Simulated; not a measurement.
# Sc2P2Se2, a composed functional: a self-consistent calculation at fixed positions

Program: an electronic-structure code (development build), plane waves with its own PAW datasets. The cell is a known structure type with other elements put in, at an estimated volume. It was generated, and needn't be a real material.

## Input

Lengths are in Å, energies in eV and positions fractional. Keys for the starting density, mixing and convergence are left out.

```yaml
crystal:
  lattice:
    - [0.0, 0.0, 5.004878]
    - [3.641645, 0.0, 0.0]
    - [1.820822, 6.291847, -2.502439]
  atoms:
    - { symbol: Sc, position: [0.6232, 0.8768, 0.2464] }
    - { symbol: Sc, position: [0.3768, 0.1232, 0.7536] }
    - { symbol: P, position: [0.235, 0.5, 0.0] }
    - { symbol: P, position: [0.765, 0.5, 0.0] }
    - { symbol: Se, position: [0.212, 0.788, 0.424] }
    - { symbol: Se, position: [0.788, 0.212, 0.576] }
kpoints:
  mp_grid: { grid: [4, 5, 3], shift: [0.0, 0.0, 0.0] }
magnetization:
  spin_polarized: false
scf:
  occupations: { method: cold, width: 0.2201 }
  lower_state_search: "off"
hamiltonian:
  pseudopotentials: { kind: paw }
  xc: { exchange: r2scan, correlation: pbe }
basis:
  ecutwfc: 500
```

## Result

- Free energy: -16761.2985 eV per cell, -2793.5497 eV per atom (its zero depends on the PAW datasets)
- Energy extrapolated to zero smearing: -16761.3018 eV per cell
- Valence electrons: 64
- k-points at the start of the run: 31
- Spin: not polarised

Electrons near each atom are the smooth valence density's integral over a sphere (radii in Å: Sc 1.40, P 1.39, Se 1.40). The spheres may overlap, only waves up to 11 Å⁻¹ are summed, and the values aren't ionic charges.

| Atom | Electrons |
|---|---|
| Sc 1 | 9.58 |
| Sc 2 | 9.58 |
| P 3 | 4.52 |
| P 4 | 4.52 |
| Se 5 | 15.11 |
| Se 6 | 15.11 |

Long-wave Fourier components of the smooth valence density, as its integral over the cell times exp(-iG·r), in electrons:

| h k l | d, Å | Re | Im |
|---|---|---|---|
| 0 0 1 | 6.292 | -17.4 | 0.00 |
| 1 0 0 | 4.651 | -5.00 | 0.00 |
| 1 0 -1 | 4.651 | -5.01 | 0.00 |
| 0 1 0 | 3.498 | 11.1 | 0.00 |
| 0 1 1 | 3.498 | 11.1 | 0.00 |
| 1 0 1 | 3.215 | -5.59 | 0.00 |
| 1 0 -2 | 3.215 | -5.59 | 0.00 |
| 0 0 2 | 3.146 | 3.77 | 0.00 |
| 1 1 0 | 2.945 | 8.99 | 0.00 |
| 1 -1 -1 | 2.945 | 8.99 | 0.00 |
| 0 1 -1 | 2.750 | -24.2 | 0.00 |
| 0 1 2 | 2.750 | -24.2 | 0.00 |
| 1 1 1 | 2.667 | -18.3 | 0.00 |
| 1 1 -1 | 2.667 | -18.3 | 0.00 |

This state isn't known to be the ground state.
